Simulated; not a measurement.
# Bi4Sm2AuTb, PBE: a self-consistent calculation at fixed positions

Program: an electronic-structure code (development build), plane waves with its own PAW datasets. The cell is a crystal's, with a point defect. It was generated, and needn't be a real material.

## Input

Lengths are in Å, energies in eV and positions fractional. Keys for the starting density, mixing and convergence are left out.

```yaml
crystal:
  lattice:
    - [4.43661, 0.068206, 0.033383]
    - [0.068206, 4.89983, -0.04178]
    - [0.070751, -0.088548, 9.785263]
  atoms:
    - { symbol: Bi, position: [0.247568, 0.300996, 0.788877] }
    - { symbol: Bi, position: [0.772047, 0.785931, 0.172288] }
    - { symbol: Sm, position: [0.739162, 0.744928, 0.740464] }
    - { symbol: Sm, position: [0.242661, 0.222247, 0.224202] }
    - { symbol: Bi, position: [0.700099, 0.299789, 0.495839] }
    - { symbol: Bi, position: [0.241904, 0.748588, 0.502608] }
    - { symbol: Au, position: [0.730389, 0.253587, 0.981645] }
    - { symbol: Tb, position: [0.22893, 0.736784, 0.991103] }
kpoints:
  mp_grid: { grid: [4, 4, 2], shift: [0.5, 0.5, 0.0] }
magnetization:
  spin_polarized: false
scf:
  occupations: { method: fermi_dirac }
  lower_state_search: "off"
hamiltonian:
  pseudopotentials: { kind: paw }
  xc: pbe
basis:
  ecutwfc: 420
```

## Result

- Free energy: -89157.7568 eV per cell, -11144.7196 eV per atom (its zero depends on the PAW datasets)
- Energy extrapolated to zero smearing: -89156.6061 eV per cell
- Valence electrons: 130
- k-points at the start of the run: 16
- Spin: not polarised

Electrons near each atom are the smooth valence density's integral over a sphere (radii in Å: Bi 1.40, Sm 1.40, Au 1.40, Tb 1.40). The spheres may overlap, only waves up to 11 Å⁻¹ are summed, and the values aren't ionic charges.

| Atom | Electrons |
|---|---|
| Bi 1 | 13.02 |
| Bi 2 | 13.10 |
| Sm 3 | 13.80 |
| Sm 4 | 13.74 |
| Bi 5 | 12.89 |
| Bi 6 | 12.90 |
| Au 7 | 17.89 |
| Tb 8 | 17.16 |

Long-wave Fourier components of the smooth valence density, as its integral over the cell times exp(-iG·r), in electrons:

| h k l | d, Å | Re | Im |
|---|---|---|---|
| 0 0 1 | 9.783 | 19.4 | 4.34 |
| 0 1 0 | 4.898 | -4.57 | 0.74 |
| 0 0 2 | 4.892 | 13.1 | -4.01 |
| 1 0 0 | 4.435 | -1.28 | -0.28 |
| 0 1 -1 | 4.411 | 5.47 | 7.01 |
| 0 1 1 | 4.348 | -0.44 | -8.78 |
| 1 0 1 | 4.062 | 0.38 | -1.75 |
| 1 0 -1 | 4.016 | 6.80 | 2.94 |
| 0 1 -2 | 3.492 | -16.2 | 6.45 |
| 0 1 2 | 3.430 | 7.66 | -1.42 |
| 1 1 0 | 3.337 | 7.19 | 7.21 |
| 1 0 2 | 3.311 | 4.53 | 0.65 |
| 1 0 -2 | 3.261 | -9.69 | 3.35 |
| 0 0 3 | 3.261 | -10.1 | -0.42 |

This state isn't known to be the ground state.
